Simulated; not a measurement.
# Li4Fe2Se2O8, RPBE: a self-consistent calculation at fixed positions

Program: an electronic-structure code (development build), plane waves with its own PAW datasets. The cell is a known structure type with other elements put in, at an estimated volume. It was generated, and needn't be a real material.

## Input

Lengths are in Å, energies in eV and positions fractional. Keys for the starting density, mixing and convergence are left out.

```yaml
crystal:
  lattice:
    - [6.539679, 0.0, 0.0]
    - [0.0, 5.574788, 0.0]
    - [0.0, 0.0, 5.179672]
  atoms:
    - { symbol: Li, position: [0.24615, 0.33081, 0.00692] }
    - { symbol: Li, position: [0.25385, 0.66919, 0.50692] }
    - { symbol: Li, position: [0.75385, 0.33081, 0.00692] }
    - { symbol: Li, position: [0.74615, 0.66919, 0.50692] }
    - { symbol: Fe, position: [0.5, 0.82806, 0.99801] }
    - { symbol: Fe, position: [0.0, 0.17194, 0.49801] }
    - { symbol: Se, position: [0.0, 0.83175, 0.00943] }
    - { symbol: Se, position: [0.5, 0.16825, 0.50943] }
    - { symbol: O, position: [0.21837, 0.68523, 0.89528] }
    - { symbol: O, position: [0.28163, 0.31477, 0.39528] }
    - { symbol: O, position: [0.78163, 0.68523, 0.89528] }
    - { symbol: O, position: [0.71837, 0.31477, 0.39528] }
    - { symbol: O, position: [0.0, 0.12537, 0.92156] }
    - { symbol: O, position: [0.5, 0.87463, 0.42156] }
    - { symbol: O, position: [0.5, 0.17326, 0.84733] }
    - { symbol: O, position: [0.0, 0.82674, 0.34733] }
kpoints:
  mp_grid: { grid: [3, 3, 4], shift: [0.5, 0.0, 0.0] }
magnetization:
  spin_polarized: false
scf:
  occupations: { method: fermi_dirac }
  lower_state_search: "off"
hamiltonian:
  pseudopotentials: { kind: paw }
  xc: rpbe
total_charge: -1
basis:
  ecutwfc: 420
```

## Result

- Free energy: -25278.5129 eV per cell, -1579.9071 eV per atom (its zero depends on the PAW datasets)
- Energy extrapolated to zero smearing: -25278.1877 eV per cell
- Valence electrons: 125
- k-points at the start of the run: 12
- Spin: not polarised

Electrons near each atom are the smooth valence density's integral over a sphere (radii in Å: Li 1.40, Fe 1.40, Se 1.40, O 0.95). The spheres may overlap, only waves up to 11 Å⁻¹ are summed, and the values aren't ionic charges.

| Atom | Electrons |
|---|---|
| Li 1 | 3.26 |
| Li 2 | 3.26 |
| Li 3 | 3.26 |
| Li 4 | 3.26 |
| Fe 5 | 15.60 |
| Fe 6 | 15.60 |
| Se 7 | 17.27 |
| Se 8 | 17.27 |
| O 9 | 5.78 |
| O 10 | 5.78 |
| O 11 | 5.78 |
| O 12 | 5.78 |
| O 13 | 5.80 |
| O 14 | 5.80 |
| O 15 | 5.78 |
| O 16 | 5.78 |

Long-wave Fourier components of the smooth valence density, as its integral over the cell times exp(-iG·r), in electrons:

| h k l | d, Å | Re | Im |
|---|---|---|---|
| 0 1 0 | 5.575 | 26.4 | 0.00 |
| 1 1 0 | 4.242 | 0.00 | 3.92 |
| 1 -1 0 | 4.242 | 0.00 | -3.92 |
| 1 0 1 | 4.060 | 5.01 | -2.88 |
| 1 0 -1 | 4.060 | 5.01 | 2.88 |
| 0 1 1 | 3.795 | -0.03 | 39.4 |
| 0 1 -1 | 3.795 | 0.03 | 39.4 |
| 1 1 1 | 3.282 | 1.74 | -2.13 |
| 1 1 -1 | 3.282 | 1.74 | 2.13 |
| 1 -1 1 | 3.282 | 1.74 | -2.13 |
| 1 -1 -1 | 3.282 | 1.74 | 2.13 |
| 2 0 0 | 3.270 | 40.1 | 0.00 |
| 2 1 0 | 2.821 | 40.4 | 0.00 |
| 2 -1 0 | 2.821 | 40.4 | 0.00 |

This state isn't known to be the ground state.
